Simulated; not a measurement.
# Pt7Sb4Sm3, PBE: a self-consistent calculation at fixed positions

Program: an electronic-structure code (development build), plane waves with its own PAW datasets. The cell is strained, with displaced atoms. It was generated, and needn't be a real material.

## Input

Lengths are in Å, energies in eV and positions fractional. Keys for the starting density, mixing and convergence are left out.

```yaml
crystal:
  lattice:
    - [0.006933, 4.225362, 0.022736]
    - [8.102077, -2.099374, 0.040875]
    - [-1.766135, 2.067029, -7.981472]
  atoms:
    - { symbol: Pt, position: [0.017738, 0.719508, 0.695931] }
    - { symbol: Pt, position: [0.981006, 0.295913, 0.331936] }
    - { symbol: Sb, position: [0.156985, 0.306352, 0.975019] }
    - { symbol: Sb, position: [0.822662, 0.687061, 0.024479] }
    - { symbol: Pt, position: [0.355007, 0.601205, 0.840113] }
    - { symbol: Pt, position: [0.626681, 0.398036, 0.147843] }
    - { symbol: Sm, position: [0.175192, 0.665615, 0.306262] }
    - { symbol: Sm, position: [0.811888, 0.336744, 0.66576] }
    - { symbol: Pt, position: [0.47943, 0.501787, 0.508992] }
    - { symbol: Sm, position: [0.502649, 0.994642, 0.995664] }
    - { symbol: Sb, position: [0.341294, 0.124998, 0.404884] }
    - { symbol: Sb, position: [0.632908, 0.865066, 0.59688] }
    - { symbol: Pt, position: [0.156464, 0.0617, 0.734671] }
    - { symbol: Pt, position: [0.817642, 0.932756, 0.2646] }
kpoints:
  mp_grid: { grid: [5, 3, 3], shift: [0.5, 0.0, 0.5] }
magnetization:
  spin_polarized: false
scf:
  occupations: { method: fermi_dirac }
  lower_state_search: "off"
hamiltonian:
  pseudopotentials: { kind: paw }
  xc: pbe
basis:
  ecutwfc: 420
```

## Result

- Free energy: -138329.7888 eV per cell, -9880.6992 eV per atom (its zero depends on the PAW datasets)
- Energy extrapolated to zero smearing: -138328.5619 eV per cell
- Valence electrons: 234
- k-points at the start of the run: 23
- Spin: not polarised

Electrons near each atom are the smooth valence density's integral over a sphere (radii in Å: Pt 1.40, Sb 1.40, Sm 1.40). The spheres may overlap, only waves up to 11 Å⁻¹ are summed, and the values aren't ionic charges.

| Atom | Electrons |
|---|---|
| Pt 1 | 17.23 |
| Pt 2 | 17.17 |
| Sb 3 | 13.44 |
| Sb 4 | 13.49 |
| Pt 5 | 17.26 |
| Pt 6 | 17.19 |
| Sm 7 | 13.77 |
| Sm 8 | 13.86 |
| Pt 9 | 17.04 |
| Sm 10 | 13.72 |
| Sb 11 | 13.31 |
| Sb 12 | 13.33 |
| Pt 13 | 17.22 |
| Pt 14 | 17.20 |

Long-wave Fourier components of the smooth valence density, as its integral over the cell times exp(-iG·r), in electrons:

| h k l | d, Å | Re | Im |
|---|---|---|---|
| 0 0 1 | 7.981 | -7.98 | 2.34 |
| 0 1 0 | 7.903 | -12.4 | 2.00 |
| 0 1 -1 | 6.368 | 14.5 | 2.82 |
| 0 1 1 | 5.079 | -19.1 | 3.28 |
| 1 0 0 | 4.021 | 4.56 | -1.38 |
| 1 -1 1 | 3.999 | 3.22 | -1.44 |
| 0 0 2 | 3.990 | -14.4 | -1.16 |
| 0 2 0 | 3.951 | -0.58 | 2.84 |
| 0 1 -2 | 3.931 | -19.3 | -10.0 |
| 1 -1 0 | 3.910 | 11.6 | 3.09 |
| 0 2 -1 | 3.903 | -19.8 | -1.99 |
| 1 0 1 | 3.893 | 15.7 | 2.18 |
| 1 0 -1 | 3.351 | -18.3 | 0.71 |
| 1 1 0 | 3.328 | -2.34 | -0.41 |

This state isn't known to be the ground state.
